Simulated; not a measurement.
# SnMg2, a composed functional: a self-consistent calculation at fixed positions

Program: an electronic-structure code (development build), plane waves with its own PAW datasets. The cell is strained, with displaced atoms. It was generated, and needn't be a real material.

## Input

Lengths are in Å, energies in eV and positions fractional. Keys for the starting density, mixing and convergence are left out.

```yaml
crystal:
  lattice:
    - [0.024125, 3.24743, 3.311689]
    - [3.352431, 0.015192, 3.320622]
    - [3.33021, 3.234143, 0.037412]
  atoms:
    - { symbol: Sn, position: [0.962333, 0.001476, 0.974355] }
    - { symbol: Mg, position: [0.24054, 0.207177, 0.255824] }
    - { symbol: Mg, position: [0.746212, 0.724853, 0.687346] }
kpoints:
  mp_grid: { grid: [5, 5, 5], shift: [0.0, 0.5, 0.5] }
magnetization:
  spin_polarized: false
scf:
  occupations: { method: fermi_dirac }
  lower_state_search: "off"
hamiltonian:
  pseudopotentials: { kind: paw }
  xc: { exchange: { rpbe: 0.77, rpw86: 0.23 }, correlation: pbesol }
basis:
  ecutwfc: 420
```

## Result

- Free energy: -9912.1642 eV per cell, -3304.0547 eV per atom (its zero depends on the PAW datasets)
- Energy extrapolated to zero smearing: -9912.1613 eV per cell
- Valence electrons: 34
- k-points at the start of the run: 63
- Spin: not polarised

Electrons near each atom are the smooth valence density's integral over a sphere (radii in Å: Sn 1.40, Mg 1.40). The spheres may overlap, only waves up to 11 Å⁻¹ are summed, and the values aren't ionic charges.

| Atom | Electrons |
|---|---|
| Sn 1 | 12.57 |
| Mg 2 | 8.97 |
| Mg 3 | 8.97 |

Long-wave Fourier components of the smooth valence density, as its integral over the cell times exp(-iG·r), in electrons:

| h k l | d, Å | Re | Im |
|---|---|---|---|
| 1 1 1 | 3.824 | 11.2 | 4.68 |
| 0 1 0 | 3.800 | 10.7 | 0.08 |
| 1 0 0 | 3.787 | 9.84 | 2.33 |
| 0 0 1 | 3.766 | 6.41 | 0.98 |
| 0 1 1 | 3.329 | -4.62 | -4.24 |
| 1 1 0 | 3.297 | -5.53 | -1.70 |
| 1 0 1 | 3.233 | -5.91 | 0.27 |
| 1 2 1 | 2.359 | 15.9 | 9.95 |
| 1 0 -1 | 2.326 | 18.2 | -1.20 |
| 1 1 2 | 2.320 | 14.9 | 9.97 |
| 1 -1 0 | 2.319 | 18.3 | -0.64 |
| 2 1 1 | 2.319 | 16.1 | 9.31 |
| 0 1 -1 | 2.299 | 18.0 | -0.60 |
| 1 2 2 | 2.010 | 2.08 | 0.07 |

This state isn't known to be the ground state.
